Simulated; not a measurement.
# CrCs3, r2SCAN with spin-orbit coupling: a self-consistent calculation at fixed positions

Program: an electronic-structure code (development build), plane waves with its own PAW datasets. The cell is a known structure type with other elements put in, at an estimated volume. It was generated, and needn't be a real material.

## Input

Lengths are in Å, energies in eV and positions fractional. Keys for the starting density, mixing and convergence are left out.

```yaml
crystal:
  lattice:
    - [5.329963, 0.0, 0.0]
    - [0.0, 5.329963, 0.0]
    - [0.0, 0.0, 5.329963]
  atoms:
    - { symbol: Cr, position: [0.0, 0.0, 0.0] }
    - { symbol: Cs, position: [0.0, 0.5, 0.5] }
    - { symbol: Cs, position: [0.5, 0.0, 0.5] }
    - { symbol: Cs, position: [0.5, 0.5, 0.0] }
kpoints:
  mp_grid: { grid: [4, 4, 4], shift: [0.0, 0.0, 0.0] }
magnetization:
  noncollinear: true
  spin_orbit: true
scf:
  occupations: { method: gaussian, width: 0.0471 }
hamiltonian:
  pseudopotentials: { kind: paw_fr }
  xc: r2scan
basis:
  ecutwfc: 500
```

## Result

- Free energy: -20393.2950 eV per cell, -5098.3237 eV per atom (its zero depends on the PAW datasets)
- Energy extrapolated to zero smearing: -20393.2852 eV per cell
- Valence electrons: 41
- k-points at the start of the run: 10
- Spin: spinor wavefunctions, with every site's spin moment under 0.01 μB

Electrons near each atom are the smooth valence density's integral over a sphere (radii in Å: Cr 1.40, Cs 1.40). The spheres may overlap, only waves up to 11 Å⁻¹ are summed, and the values aren't ionic charges.

| Atom | Electrons |
|---|---|
| Cr 1 | 12.85 |
| Cs 2 | 6.73 |
| Cs 3 | 6.73 |
| Cs 4 | 6.73 |

Long-wave Fourier components of the smooth valence density, as its integral over the cell times exp(-iG·r), in electrons:

| h k l | d, Å | Re | Im |
|---|---|---|---|
| 0 0 1 | 5.330 | 6.23 | 0.00 |
| 0 1 0 | 5.330 | 6.23 | 0.00 |
| 1 0 0 | 5.330 | 6.23 | 0.00 |
| 0 1 1 | 3.769 | 6.36 | 0.00 |
| 0 1 -1 | 3.769 | 6.36 | 0.00 |
| 1 0 1 | 3.769 | 6.36 | 0.00 |
| 1 0 -1 | 3.769 | 6.36 | 0.00 |
| 1 1 0 | 3.769 | 6.36 | 0.00 |
| 1 -1 0 | 3.769 | 6.36 | 0.00 |
| 1 1 1 | 3.077 | 18.7 | 0.00 |
| 1 1 -1 | 3.077 | 18.7 | 0.00 |
| 1 -1 1 | 3.077 | 18.7 | 0.00 |
| 1 -1 -1 | 3.077 | 18.7 | 0.00 |
| 0 0 2 | 2.665 | 15.4 | 0.00 |

A later search on this cell and these settings reached a state 984 meV per atom lower, so the state above isn't the ground state.
